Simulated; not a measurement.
# Hg2F2Se2, PBE: a self-consistent calculation at fixed positions

Program: an electronic-structure code (development build), plane waves with its own PAW datasets. The cell is a known structure type with other elements put in, then strained and with its atoms displaced. It was generated, and needn't be a real material.

## Input

Lengths are in Å, energies in eV and positions fractional. Keys for the starting density, mixing and convergence are left out.

```yaml
crystal:
  lattice:
    - [5.902144, -0.030941, 0.030961]
    - [-0.021207, 4.043122, -0.0365]
    - [-0.148425, -0.073514, 8.0906]
  atoms:
    - { symbol: Hg, position: [0.058416, 0.243822, 0.202456] }
    - { symbol: Hg, position: [0.952855, 0.74933, 0.79711] }
    - { symbol: F, position: [0.738194, 0.256311, 0.026037] }
    - { symbol: F, position: [0.266418, 0.751087, 0.967343] }
    - { symbol: Se, position: [0.349966, 0.259179, 0.363683] }
    - { symbol: Se, position: [0.652915, 0.751592, 0.635887] }
kpoints:
  mp_grid: { grid: [3, 5, 3], shift: [0.5, 0.0, 0.0] }
magnetization:
  spin_polarized: false
scf:
  occupations: { method: fermi_dirac }
  lower_state_search: "off"
hamiltonian:
  pseudopotentials: { kind: paw }
  xc: pbe
basis:
  ecutwfc: 420
```

## Result

- Free energy: -40176.6985 eV per cell, -6696.1164 eV per atom (its zero depends on the PAW datasets)
- Energy extrapolated to zero smearing: -40176.5792 eV per cell
- Valence electrons: 86
- k-points at the start of the run: 23
- Spin: not polarised

Electrons near each atom are the smooth valence density's integral over a sphere (radii in Å: Hg 1.40, F 0.96, Se 1.40). The spheres may overlap, only waves up to 11 Å⁻¹ are summed, and the values aren't ionic charges.

| Atom | Electrons |
|---|---|
| Hg 1 | 18.66 |
| Hg 2 | 18.62 |
| F 3 | 6.55 |
| F 4 | 6.56 |
| Se 5 | 15.07 |
| Se 6 | 14.99 |

Long-wave Fourier components of the smooth valence density, as its integral over the cell times exp(-iG·r), in electrons:

| h k l | d, Å | Re | Im |
|---|---|---|---|
| 0 0 1 | 8.090 | 4.67 | 0.27 |
| 1 0 0 | 5.902 | 14.9 | -0.98 |
| 1 0 -1 | 4.798 | 42.2 | -0.85 |
| 1 0 1 | 4.738 | -6.47 | 0.12 |
| 0 0 2 | 4.045 | -16.9 | 0.41 |
| 0 1 0 | 4.043 | -0.29 | 0.03 |
| 0 1 -1 | 3.643 | 47.9 | -0.19 |
| 0 1 1 | 3.590 | -46.9 | -0.03 |
| 1 0 -2 | 3.357 | -38.2 | 1.11 |
| 1 -1 0 | 3.352 | 16.9 | -0.17 |
| 1 1 0 | 3.318 | -15.3 | 0.48 |
| 1 0 2 | 3.316 | -2.34 | 0.81 |
| 1 -1 1 | 3.105 | -6.91 | -2.30 |
| 1 1 -1 | 3.095 | 33.3 | -1.03 |

This state isn't known to be the ground state.
